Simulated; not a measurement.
# Br6B2, PBE: a self-consistent calculation at fixed positions

Program: an electronic-structure code (development build), plane waves with its own PAW datasets. The cell matches entry 1511461 of the Crystallography Open Database, at 0.998 times its volume per atom.

## Input

Lengths are in Å, energies in eV and positions fractional. Keys for the starting density, mixing and convergence are left out.

```yaml
crystal:
  lattice:
    - [6.402415, 0.0, 0.0]
    - [-3.201208, 5.544656, 0.0]
    - [0.0, 0.0, 6.860159]
  atoms:
    - { symbol: Br, position: [0.3333, 0.0, 0.25] }
    - { symbol: Br, position: [0.3333, 0.3333, 0.75] }
    - { symbol: Br, position: [0.0, 0.3333, 0.25] }
    - { symbol: Br, position: [0.6667, 0.0, 0.75] }
    - { symbol: Br, position: [0.6667, 0.6667, 0.25] }
    - { symbol: Br, position: [0.0, 0.6667, 0.75] }
    - { symbol: B, position: [0.3333, 0.6667, 0.25] }
    - { symbol: B, position: [0.6666, 0.3333, 0.75] }
kpoints:
  mp_grid: { grid: [3, 3, 3], shift: [0.0, 0.0, 0.0] }
magnetization:
  spin_polarized: false
scf:
  occupations: { method: gaussian, width: 0.0127 }
  lower_state_search: "off"
hamiltonian:
  pseudopotentials: { kind: paw }
  xc: pbe
basis:
  ecutwfc: 420
```

## Result

- Free energy: -17012.4062 eV per cell, -2126.5508 eV per atom (its zero depends on the PAW datasets)
- Energy extrapolated to zero smearing: -17012.4062 eV per cell
- Valence electrons: 48
- k-points at the start of the run: 10
- Spin: not polarised

Electrons near each atom are the smooth valence density's integral over a sphere (radii in Å: Br 1.40, B 1.15). The spheres may overlap, only waves up to 11 Å⁻¹ are summed, and the values aren't ionic charges.

| Atom | Electrons |
|---|---|
| Br 1 | 6.00 |
| Br 2 | 6.00 |
| Br 3 | 6.00 |
| Br 4 | 6.00 |
| Br 5 | 6.00 |
| Br 6 | 6.00 |
| B 7 | 2.35 |
| B 8 | 2.35 |

Long-wave Fourier components of the smooth valence density, as its integral over the cell times exp(-iG·r), in electrons:

| h k l | d, Å | Re | Im |
|---|---|---|---|
| 0 1 0 | 5.545 | -2.15 | 0.00 |
| 1 -1 0 | 5.545 | -2.15 | 0.00 |
| 1 0 0 | 5.545 | -2.15 | 0.00 |
| 0 1 1 | 4.312 | 3.16 | 0.00 |
| 0 1 -1 | 4.312 | -3.16 | 0.00 |
| 1 -1 1 | 4.312 | 3.16 | 0.00 |
| 1 -1 -1 | 4.312 | -3.16 | 0.00 |
| 1 0 1 | 4.312 | -3.16 | 0.00 |
| 1 0 -1 | 4.312 | 3.16 | 0.00 |
| 0 0 2 | 3.430 | -23.6 | 0.00 |
| 1 -2 0 | 3.201 | -7.00 | 0.00 |
| 1 1 0 | 3.201 | -7.00 | 0.00 |
| 2 -1 0 | 3.201 | -7.00 | 0.00 |
| 0 1 2 | 2.917 | 1.20 | 0.00 |

This state isn't known to be the ground state.
